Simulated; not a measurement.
# LaYGe4Rh4, PBE: a self-consistent calculation at fixed positions

Program: an electronic-structure code (development build), plane waves with its own PAW datasets. The cell is a crystal's, with a point defect. It was generated, and needn't be a real material.

## Input

Lengths are in Å, energies in eV and positions fractional. Keys for the starting density, mixing and convergence are left out.

```yaml
crystal:
  lattice:
    - [-2.006665, 2.027573, 5.020063]
    - [4.025734, 0.001243, 0.004486]
    - [0.002485, 8.076578, 0.014551]
  atoms:
    - { symbol: La, position: [0.001475, 0.988467, 0.994679] }
    - { symbol: "Y", position: [0.968241, 0.008035, 0.50321] }
    - { symbol: Ge, position: [0.755263, 0.405452, 0.315165] }
    - { symbol: Ge, position: [0.74297, 0.351471, 0.801241] }
    - { symbol: Ge, position: [0.218124, 0.60073, 0.195107] }
    - { symbol: Ge, position: [0.254219, 0.628853, 0.680136] }
    - { symbol: Rh, position: [0.507294, 0.241787, 0.625786] }
    - { symbol: Rh, position: [0.484207, 0.285867, 0.128031] }
    - { symbol: Rh, position: [0.480393, 0.783802, 0.869433] }
    - { symbol: Rh, position: [0.505709, 0.762051, 0.364482] }
kpoints:
  mp_grid: { grid: [4, 5, 3], shift: [0.0, 0.5, 0.5] }
magnetization:
  spin_polarized: false
scf:
  occupations: { method: fermi_dirac }
  lower_state_search: "off"
hamiltonian:
  pseudopotentials: { kind: paw }
  xc: pbe
basis:
  ecutwfc: 420
```

## Result

- Free energy: -52896.7033 eV per cell, -5289.6703 eV per atom (its zero depends on the PAW datasets)
- Energy extrapolated to zero smearing: -52896.6214 eV per cell
- Valence electrons: 146
- k-points at the start of the run: 31
- Spin: not polarised

Electrons near each atom are the smooth valence density's integral over a sphere (radii in Å: La 1.40, Y 1.40, Ge 1.40, Rh 1.40). The spheres may overlap, only waves up to 11 Å⁻¹ are summed, and the values aren't ionic charges.

| Atom | Electrons |
|---|---|
| La 1 | 8.37 |
| Y 2 | 8.94 |
| Ge 3 | 13.73 |
| Ge 4 | 13.81 |
| Ge 5 | 13.64 |
| Ge 6 | 13.69 |
| Rh 7 | 16.81 |
| Rh 8 | 16.62 |
| Rh 9 | 16.79 |
| Rh 10 | 16.64 |

Long-wave Fourier components of the smooth valence density, as its integral over the cell times exp(-iG·r), in electrons:

| h k l | d, Å | Re | Im |
|---|---|---|---|
| 0 0 1 | 7.484 | -2.34 | -0.06 |
| 1 0 1 | 5.162 | -0.39 | -7.13 |
| 1 0 0 | 5.019 | -39.6 | -0.23 |
| 1 0 2 | 3.751 | -15.2 | -0.50 |
| 0 0 2 | 3.742 | -22.3 | -0.83 |
| 0 1 0 | 3.739 | -18.0 | -0.43 |
| 1 -1 0 | 3.733 | -20.3 | 0.54 |
| 1 0 -1 | 3.590 | -0.05 | -1.45 |
| 0 1 1 | 3.549 | 1.58 | 7.09 |
| 1 -1 1 | 3.545 | 0.03 | -8.56 |
| 0 1 -1 | 3.172 | -2.64 | -7.28 |
| 1 -1 -1 | 3.168 | 0.98 | 5.98 |
| 0 1 2 | 2.852 | 4.77 | 4.99 |
| 1 -1 2 | 2.850 | 6.25 | -4.75 |

This state isn't known to be the ground state.
